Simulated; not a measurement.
# Sb2W2Na2, PBE with spin-orbit coupling: a self-consistent calculation at fixed positions

Program: an electronic-structure code (development build), plane waves with its own PAW datasets. The cell is a known structure type with other elements put in, at an estimated volume. It was generated, and needn't be a real material.

## Input

Lengths are in Å, energies in eV and positions fractional. Keys for the starting density, mixing and convergence are left out.

```yaml
crystal:
  lattice:
    - [4.354411, 0.0, 0.0]
    - [-2.177205, 3.771031, 0.0]
    - [0.0, 0.0, 9.793221]
  atoms:
    - { symbol: Sb, position: [0.3333, 0.6667, 0.25] }
    - { symbol: Sb, position: [0.6666, 0.3333, 0.75] }
    - { symbol: W, position: [0.3333, 0.6667, 0.75], spin: 1, spin_axis: [0.0, 0.0, 1.0] }
    - { symbol: W, position: [0.6666, 0.3333, 0.25], spin: 1, spin_axis: [0.0, 0.0, 1.0] }
    - { symbol: Na, position: [0.0, 0.0, 0.0] }
    - { symbol: Na, position: [0.0, 0.0, 0.5] }
kpoints:
  mp_grid: { grid: [5, 5, 2], shift: [0.0, 0.0, 0.0] }
magnetization:
  noncollinear: true
  spin_orbit: true
scf:
  occupations: { method: fermi_dirac }
hamiltonian:
  pseudopotentials: { kind: paw_fr }
  xc: pbe
basis:
  ecutwfc: 420
```

## Result

- Free energy: -36758.5026 eV per cell, -6126.4171 eV per atom (its zero depends on the PAW datasets)
- Energy extrapolated to zero smearing: -36758.4150 eV per cell
- Valence electrons: 76
- k-points at the start of the run: 30
- Spin: spinor wavefunctions
- Total spin moment of the cell: about (0.0, 0.0, 3.7) μB

Electrons near each atom are the smooth valence density's integral over a sphere (radii in Å: Sb 1.40, W 1.40, Na 1.40). The spheres may overlap, only waves up to 11 Å⁻¹ are summed, and the values aren't ionic charges. The spin moments are the program's own, under a smooth weight round each atom that overlaps its neighbours', so an atom can show some of a neighbour's spin and they needn't add up to the total.

| Atom | Electrons | Spin moment (x, y, z), μB |
|---|---|---|
| Sb 1 | 13.57 | 0.00, 0.00, 0.02 |
| Sb 2 | 13.57 | 0.00, 0.00, 0.02 |
| W 3 | 12.52 | 0.00, 0.00, 1.05 |
| W 4 | 12.52 | 0.00, 0.00, 1.05 |
| Na 5 | 8.23 | 0.00, 0.00, 0.02 |
| Na 6 | 8.23 | 0.00, 0.00, 0.02 |

Long-wave Fourier components of the smooth valence density, as its integral over the cell times exp(-iG·r), in electrons:

| h k l | d, Å | Re | Im |
|---|---|---|---|
| 0 0 2 | 4.897 | -30.1 | 0.00 |
| 0 1 0 | 3.771 | -5.16 | 0.00 |
| 1 0 0 | 3.771 | -5.17 | -0.01 |
| 1 -1 0 | 3.771 | -5.17 | -0.01 |
| 0 1 1 | 3.519 | 2.46 | 0.00 |
| 0 1 -1 | 3.519 | -2.46 | 0.00 |
| 1 0 1 | 3.519 | -2.46 | 0.00 |
| 1 0 -1 | 3.519 | 2.46 | 0.00 |
| 1 -1 1 | 3.519 | 2.46 | 0.00 |
| 1 -1 -1 | 3.519 | -2.46 | 0.00 |
| 0 1 2 | 2.988 | 29.4 | 0.00 |
| 0 1 -2 | 2.988 | 29.4 | 0.00 |
| 1 0 2 | 2.988 | 29.4 | 0.01 |
| 1 0 -2 | 2.988 | 29.4 | 0.01 |

This state isn't known to be the ground state.
